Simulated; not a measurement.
# Zn3Na4Sb4, PBEsol: a self-consistent calculation at fixed positions

Program: an electronic-structure code (development build), plane waves with its own PAW datasets. The cell is a crystal's, with a point defect. It was generated, and needn't be a real material.

## Input

Lengths are in Å, energies in eV and positions fractional. Keys for the starting density, mixing and convergence are left out.

```yaml
crystal:
  lattice:
    - [4.359475, -0.009189, -7.382574]
    - [-0.012033, 4.349345, -0.001686]
    - [4.340151, -0.014876, 7.371119]
  atoms:
    - { symbol: Zn, position: [0.134612, 0.249825, 0.625831] }
    - { symbol: Zn, position: [0.617594, 0.239357, 0.118261] }
    - { symbol: Zn, position: [0.381644, 0.749911, 0.871075] }
    - { symbol: Na, position: [0.042076, 0.248001, 0.19795] }
    - { symbol: Na, position: [0.554489, 0.257087, 0.694994] }
    - { symbol: Na, position: [0.451866, 0.739347, 0.298219] }
    - { symbol: Na, position: [0.954964, 0.759415, 0.807737] }
    - { symbol: Sb, position: [0.261612, 0.235996, 0.983715] }
    - { symbol: Sb, position: [0.763862, 0.242789, 0.48884] }
    - { symbol: Sb, position: [0.233903, 0.753932, 0.513609] }
    - { symbol: Sb, position: [0.73783, 0.753538, 0.013446] }
kpoints:
  mp_grid: { grid: [3, 4, 3], shift: [0.5, 0.0, 0.5] }
magnetization:
  spin_polarized: false
scf:
  occupations: { method: gaussian, width: 0.0402 }
  lower_state_search: "off"
hamiltonian:
  pseudopotentials: { kind: paw }
  xc: pbesol
basis:
  ecutwfc: 420
```

## Result

- Free energy: -41380.9471 eV per cell, -3761.9043 eV per atom (its zero depends on the PAW datasets)
- Energy extrapolated to zero smearing: -41380.9432 eV per cell
- Valence electrons: 132
- k-points at the start of the run: 19
- Spin: not polarised

Electrons near each atom are the smooth valence density's integral over a sphere (radii in Å: Zn 1.40, Na 1.40, Sb 1.40). The spheres may overlap, only waves up to 11 Å⁻¹ are summed, and the values aren't ionic charges.

| Atom | Electrons |
|---|---|
| Zn 1 | 11.24 |
| Zn 2 | 11.22 |
| Zn 3 | 11.24 |
| Na 4 | 8.26 |
| Na 5 | 8.26 |
| Na 6 | 8.25 |
| Na 7 | 8.26 |
| Sb 8 | 13.20 |
| Sb 9 | 13.05 |
| Sb 10 | 13.18 |
| Sb 11 | 13.16 |

Long-wave Fourier components of the smooth valence density, as its integral over the cell times exp(-iG·r), in electrons:

| h k l | d, Å | Re | Im |
|---|---|---|---|
| 1 0 0 | 7.502 | -8.31 | -7.80 |
| 0 0 1 | 7.485 | 8.23 | 8.71 |
| 1 0 -1 | 7.377 | -22.9 | 1.11 |
| 1 0 1 | 4.350 | 0.75 | 9.80 |
| 0 1 0 | 4.349 | 2.43 | -9.76 |
| 2 0 -1 | 4.286 | 7.99 | 9.04 |
| 1 0 -2 | 4.276 | -6.55 | 6.72 |
| 1 -1 0 | 3.770 | -5.42 | 6.31 |
| 0 1 -1 | 3.769 | 7.37 | 6.56 |
| 1 1 0 | 3.756 | 6.99 | -6.15 |
| 0 1 1 | 3.752 | -4.74 | 6.78 |
| 2 0 0 | 3.751 | -17.0 | -9.91 |
| 1 1 -1 | 3.748 | -19.4 | 8.02 |
| 1 -1 -1 | 3.745 | 17.2 | -10.0 |

This state isn't known to be the ground state.
